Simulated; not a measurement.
# Li3LaBi2, a composed functional: a self-consistent calculation at fixed positions

Program: an electronic-structure code (development build), plane waves with its own PAW datasets. The cell matches entry 2020120 of the Crystallography Open Database, at 1.018 times its volume per atom.

## Input

Lengths are in Å, energies in eV and positions fractional. Keys for the starting density, mixing and convergence are left out.

```yaml
crystal:
  lattice:
    - [4.728341, 0.0, 0.0]
    - [-2.36417, 4.094868, 0.0]
    - [0.0, 0.0, 7.58697]
  atoms:
    - { symbol: Li, position: [0.3333, 0.6667, 0.646] }
    - { symbol: Li, position: [0.6667, 0.3333, 0.354] }
    - { symbol: Li, position: [0.0, 0.0, 0.5] }
    - { symbol: La, position: [0.0, 0.0, 0.0] }
    - { symbol: Bi, position: [0.3333, 0.6667, 0.25575] }
    - { symbol: Bi, position: [0.6667, 0.3333, 0.74425] }
kpoints:
  mp_grid: { grid: [5, 5, 3], shift: [0.0, 0.0, 0.0] }
magnetization:
  spin_polarized: false
scf:
  occupations: { method: fermi_dirac, width: 0.0101 }
  lower_state_search: "off"
hamiltonian:
  pseudopotentials: { kind: paw }
  xc: { exchange: slater, correlation: lyp }
basis:
  ecutwfc: 420
```

## Result

- Free energy: -30551.2117 eV per cell, -5091.8686 eV per atom (its zero depends on the PAW datasets)
- Energy extrapolated to zero smearing: -30551.2117 eV per cell
- Valence electrons: 50
- k-points at the start of the run: 24
- Spin: not polarised

Electrons near each atom are the smooth valence density's integral over a sphere (radii in Å: Li 1.40, La 1.40, Bi 1.40). The spheres may overlap, only waves up to 11 Å⁻¹ are summed, and the values aren't ionic charges.

| Atom | Electrons |
|---|---|
| Li 1 | 2.72 |
| Li 2 | 2.72 |
| Li 3 | 2.49 |
| La 4 | 8.14 |
| Bi 5 | 13.02 |
| Bi 6 | 13.02 |

Long-wave Fourier components of the smooth valence density, as its integral over the cell times exp(-iG·r), in electrons:

| h k l | d, Å | Re | Im |
|---|---|---|---|
| 0 0 1 | 7.587 | 2.19 | 0.00 |
| 0 1 0 | 4.095 | -4.47 | 0.00 |
| 1 0 0 | 4.095 | -4.47 | 0.00 |
| 1 -1 0 | 4.095 | -4.49 | 0.00 |
| 0 0 2 | 3.793 | -13.2 | 0.00 |
| 0 1 1 | 3.603 | 18.3 | 0.00 |
| 0 1 -1 | 3.603 | -8.83 | 0.00 |
| 1 0 1 | 3.603 | -8.83 | 0.00 |
| 1 0 -1 | 3.603 | 18.3 | 0.00 |
| 1 -1 1 | 3.603 | 18.3 | 0.00 |
| 1 -1 -1 | 3.603 | -8.82 | 0.00 |
| 0 1 2 | 2.783 | 15.0 | 0.00 |
| 0 1 -2 | 2.783 | 10.8 | 0.00 |
| 1 0 2 | 2.783 | 10.8 | 0.00 |

This state isn't known to be the ground state.
